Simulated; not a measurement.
# O8Ca, r2SCAN: a self-consistent calculation at fixed positions

Program: an electronic-structure code (development build), plane waves with its own PAW datasets. The system is an isolated atom, molecule or cluster in a periodic box.

## Input

Lengths are in Å, energies in eV and positions fractional. Keys for the starting density, mixing and convergence are left out.

```yaml
crystal:
  lattice:
    - [12.500299, 0.0, 0.0]
    - [0.0, 12.500299, 0.0]
    - [0.0, 0.0, 12.500299]
  atoms:
    - { symbol: O, position: [0.417883801, 0.417883801, 0.314198133] }
    - { symbol: O, position: [0.375794091, 0.375794091, 0.578873157] }
    - { symbol: O, position: [0.375794091, 0.624205909, 0.421126843] }
    - { symbol: O, position: [0.582116199, 0.582116199, 0.314198133] }
    - { symbol: O, position: [0.624205909, 0.624205909, 0.578873157] }
    - { symbol: O, position: [0.624205909, 0.375794091, 0.421126843] }
    - { symbol: Ca, position: [0.5, 0.5, 0.5] }
    - { symbol: O, position: [0.582116199, 0.417883801, 0.685801867] }
    - { symbol: O, position: [0.417883801, 0.582116199, 0.685801867] }
kpoints:
  mp_grid: { grid: [1, 1, 1], shift: [0.0, 0.0, 0.0] }
magnetization:
  spin_polarized: false
scf:
  occupations: { method: gaussian, width: 0.0311 }
  lower_state_search: "off"
hamiltonian:
  pseudopotentials: { kind: paw }
  xc: r2scan
basis:
  ecutwfc: 500
```

## Result

- Free energy: -6322.4509 eV per cell, -702.4945 eV per atom (its zero depends on the PAW datasets)
- Energy extrapolated to zero smearing: -6322.4273 eV per cell
- Valence electrons: 58
- k-points at the start of the run: 1
- Spin: not polarised

Electrons near each atom are the smooth valence density's integral over a sphere (radii in Å: O 0.95, Ca 1.40). The spheres may overlap, only waves up to 11 Å⁻¹ are summed, and the values aren't ionic charges.

| Atom | Electrons |
|---|---|
| O 1 | 5.05 |
| O 2 | 5.12 |
| O 3 | 5.12 |
| O 4 | 5.05 |
| O 5 | 5.12 |
| O 6 | 5.12 |
| Ca 7 | 8.39 |
| O 8 | 5.05 |
| O 9 | 5.05 |

Long-wave Fourier components of the smooth valence density, as its integral over the cell times exp(-iG·r), in electrons:

| h k l | d, Å | Re | Im |
|---|---|---|---|
| 0 0 1 | 12.500 | -39.3 | 0.00 |
| 0 1 0 | 12.500 | -46.6 | 0.00 |
| 1 0 0 | 12.500 | -46.6 | 0.00 |
| 0 1 1 | 8.839 | 31.2 | 0.00 |
| 0 1 -1 | 8.839 | 31.2 | 0.00 |
| 1 0 1 | 8.839 | 31.2 | 0.00 |
| 1 0 -1 | 8.839 | 31.2 | 0.00 |
| 1 1 0 | 8.839 | 38.1 | 0.00 |
| 1 -1 0 | 8.839 | 38.1 | 0.00 |
| 1 1 1 | 7.217 | -25.3 | -0.39 |
| 1 1 -1 | 7.217 | -25.3 | 0.39 |
| 1 -1 1 | 7.217 | -25.3 | 0.39 |
| 1 -1 -1 | 7.217 | -25.3 | -0.39 |
| 0 0 2 | 6.250 | 4.99 | 0.00 |

This state isn't known to be the ground state.
